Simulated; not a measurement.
# Ga2MnCo, a composed functional: a self-consistent calculation at fixed positions

Program: an electronic-structure code (development build), plane waves with its own PAW datasets. The cell is strained, with displaced atoms. It was generated, and needn't be a real material.

## Input

Lengths are in Å, energies in eV and positions fractional. Keys for the starting density, mixing and convergence are left out.

```yaml
crystal:
  lattice:
    - [0.008371, 2.882025, 2.867375]
    - [2.859399, 0.004754, 2.870991]
    - [2.844806, 2.871048, 0.019348]
  atoms:
    - { symbol: Ga, position: [0.287707, 0.217825, 0.300825] }
    - { symbol: Ga, position: [0.83118, 0.697037, 0.685331] }
    - { symbol: Mn, position: [0.578554, 0.541339, 0.425548] }
    - { symbol: Co, position: [0.05451, 0.988989, 0.954914] }
kpoints:
  mp_grid: { grid: [3, 3, 3], shift: [0, 0, 0] }
magnetization:
  spin_polarized: false
scf:
  occupations: { method: gaussian, width: 0.035 }
hamiltonian:
  pseudopotentials: { kind: paw }
  xc:
    exchange: pbe
    correlation: pbe
    exx: [{ coeff: 0.153, omega: 1.05 }, { coeff: 0.114 }]
basis:
  ecutwfc: 420
```

## Result

The hybrid ran on the mesh above. Its free energy and density were then corrected to a 5×5×6 mesh, by adding the change that a PBE run showed between the two meshes.

- Free energy: -16587.5498 eV per cell, -4146.8874 eV per atom (its zero depends on the PAW datasets)
- Valence electrons: 58
- k-points at the start of the run: 14
- Spin: not polarised

Electrons near each atom are the smooth valence density's integral over a sphere (radii in Å: Ga 1.40, Mn 1.40, Co 1.39). The spheres may overlap, only waves up to 11 Å⁻¹ are summed, and the values aren't ionic charges.

| Atom | Electrons |
|---|---|
| Ga 1 | 12.86 |
| Ga 2 | 12.77 |
| Mn 3 | 15.09 |
| Co 4 | 17.21 |

Long-wave Fourier components of the smooth valence density, as its integral over the cell times exp(-iG·r), in electrons:

| h k l | d, Å | Re | Im |
|---|---|---|---|
| 1 1 1 | 3.316 | 8.18 | 2.96 |
| 0 1 0 | 3.308 | 1.34 | 3.48 |
| 1 0 0 | 3.302 | 5.19 | -0.15 |
| 0 0 1 | 3.286 | -3.93 | -1.58 |
| 1 0 1 | 2.874 | 6.20 | 4.66 |
| 1 1 0 | 2.859 | 1.70 | -8.50 |
| 0 1 1 | 2.848 | 6.20 | 1.42 |
| 2 1 1 | 2.033 | 27.1 | -14.3 |
| 1 2 1 | 2.026 | 28.9 | -0.47 |
| 1 -1 0 | 2.025 | 27.2 | -13.8 |
| 0 1 -1 | 2.022 | 28.1 | -4.14 |
| 1 1 2 | 2.021 | 27.7 | 3.94 |
| 1 0 -1 | 2.010 | 23.2 | -16.7 |
| 2 1 2 | 1.734 | -3.32 | 3.87 |

This state isn't known to be the ground state.
